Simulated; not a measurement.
# Cu2P4, PBE: a self-consistent calculation at fixed positions

Program: an electronic-structure code (development build), plane waves with its own PAW datasets. The cell is a known structure type with other elements put in, at an estimated volume. It was generated, and needn't be a real material.

## Input

Lengths are in Å, energies in eV and positions fractional. Keys for the starting density, mixing and convergence are left out.

```yaml
crystal:
  lattice:
    - [5.268759, 0.0, 0.0]
    - [0.0, 5.941317, 0.0]
    - [0.0, 0.0, 2.843201]
  atoms:
    - { symbol: Cu, position: [0.0, 0.0, 0.0] }
    - { symbol: Cu, position: [0.5, 0.5, 0.5] }
    - { symbol: P, position: [0.18045, 0.35889, 0.0] }
    - { symbol: P, position: [0.81955, 0.64111, 0.0] }
    - { symbol: P, position: [0.68045, 0.14111, 0.5] }
    - { symbol: P, position: [0.31955, 0.85889, 0.5] }
kpoints:
  mp_grid: { grid: [4, 3, 6], shift: [0.5, 0.0, 0.5] }
magnetization:
  spin_polarized: false
scf:
  occupations: { method: fermi_dirac }
  lower_state_search: "off"
hamiltonian:
  pseudopotentials: { kind: paw }
  xc: pbe
basis:
  ecutwfc: 420
```

## Result

- Free energy: -16271.5822 eV per cell, -2711.9304 eV per atom (its zero depends on the PAW datasets)
- Energy extrapolated to zero smearing: -16271.5265 eV per cell
- Valence electrons: 58
- k-points at the start of the run: 12
- Spin: not polarised

Electrons near each atom are the smooth valence density's integral over a sphere (radii in Å: Cu 1.40, P 1.39). The spheres may overlap, only waves up to 11 Å⁻¹ are summed, and the values aren't ionic charges.

| Atom | Electrons |
|---|---|
| Cu 1 | 19.11 |
| Cu 2 | 19.11 |
| P 3 | 4.44 |
| P 4 | 4.44 |
| P 5 | 4.44 |
| P 6 | 4.44 |

Long-wave Fourier components of the smooth valence density, as the integral over the cell of the density times exp(-iG·r), in electrons:

| h k l | d, Å | Re | Im |
|---|---|---|---|
| 1 1 0 | 3.942 | 29.3 | 0.00 |
| 1 -1 0 | 3.942 | 29.3 | 0.00 |
| 0 2 0 | 2.971 | 27.6 | 0.00 |
| 2 0 0 | 2.634 | 24.0 | 0.00 |
| 1 2 0 | 2.588 | 4.04 | 0.00 |
| 1 -2 0 | 2.588 | -4.04 | 0.00 |
| 0 1 1 | 2.565 | 23.9 | 0.00 |
| 0 1 -1 | 2.565 | 23.9 | 0.00 |
| 1 0 1 | 2.502 | 28.2 | 0.00 |
| 1 0 -1 | 2.502 | 28.2 | 0.00 |
| 2 1 0 | 2.408 | -2.17 | 0.00 |
| 2 -1 0 | 2.408 | 2.17 | 0.00 |
| 1 1 1 | 2.306 | -2.11 | 0.00 |
| 1 1 -1 | 2.306 | -2.11 | 0.00 |

This state isn't known to be the ground state.
